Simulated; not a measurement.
# NiCr2S4, a composed functional: a self-consistent calculation at fixed positions

Program: an electronic-structure code (development build), plane waves with its own PAW datasets. The cell is strained, with displaced atoms. It was generated, and needn't be a real material.

## Input

Lengths are in Å, energies in eV and positions fractional. Keys for the starting density, mixing and convergence are left out.

```yaml
crystal:
  lattice:
    - [-0.044103, 3.41908, 0.012318]
    - [5.924812, -0.0766, 0.005834]
    - [-2.888118, 1.726465, -5.323468]
  atoms:
    - { symbol: Ni, position: [0.49299, 0.497812, 0.993006] }
    - { symbol: Cr, position: [0.237523, 0.769357, 0.518958] }
    - { symbol: Cr, position: [0.758307, 0.230357, 0.475229] }
    - { symbol: S, position: [0.850346, 0.479398, 0.254766] }
    - { symbol: S, position: [0.125415, 0.51641, 0.738217] }
    - { symbol: S, position: [0.373807, 0.943388, 0.24235] }
    - { symbol: S, position: [0.615921, 0.054069, 0.760124] }
kpoints:
  mp_grid: { grid: [6, 4, 4], shift: [0.0, 0.0, 0.5] }
magnetization:
  spin_polarized: false
scf:
  occupations: { method: gaussian, width: 0.1935 }
  lower_state_search: "off"
hamiltonian:
  pseudopotentials: { kind: paw }
  xc: { exchange: { b88: 0.58, rpw86: 0.42 }, correlation: lda }
basis:
  ecutwfc: 420
```

## Result

- Free energy: -16428.3495 eV per cell, -2346.9071 eV per atom (its zero depends on the PAW datasets)
- Energy extrapolated to zero smearing: -16428.2375 eV per cell
- Valence electrons: 70
- k-points at the start of the run: 48
- Spin: not polarised

Electrons near each atom are the smooth valence density's integral over a sphere (radii in Å: Ni 1.38, Cr 1.40, S 1.32). The spheres may overlap, only waves up to 11 Å⁻¹ are summed, and the values aren't ionic charges.

| Atom | Electrons |
|---|---|
| Ni 1 | 17.90 |
| Cr 2 | 13.59 |
| Cr 3 | 13.60 |
| S 4 | 5.54 |
| S 5 | 5.56 |
| S 6 | 5.52 |
| S 7 | 5.50 |

Long-wave Fourier components of the smooth valence density, as the integral over the cell of the density times exp(-iG·r), in electrons:

| h k l | d, Å | Re | Im |
|---|---|---|---|
| 0 0 1 | 5.327 | -7.61 | 0.27 |
| 0 1 0 | 5.214 | -13.7 | -0.27 |
| 0 1 -1 | 5.139 | -16.8 | 0.43 |
| 1 0 0 | 3.262 | -13.3 | -0.45 |
| 1 0 1 | 3.248 | -12.6 | -0.87 |
| 0 1 1 | 3.069 | -16.8 | -0.90 |
| 0 1 -2 | 3.023 | -16.4 | 0.83 |
| 1 -1 1 | 2.994 | 26.5 | 1.25 |
| 0 2 -1 | 2.961 | 27.5 | -0.61 |
| 1 1 0 | 2.928 | 26.8 | 0.68 |
| 0 0 2 | 2.663 | 21.0 | 1.62 |
| 1 -1 0 | 2.627 | -10.8 | -0.10 |
| 0 2 0 | 2.607 | 3.25 | 0.48 |
| 1 -1 2 | 2.593 | 2.40 | 1.05 |

This state isn't known to be the ground state. Spin polarisation was switched off, and a magnetic state may lie much lower.
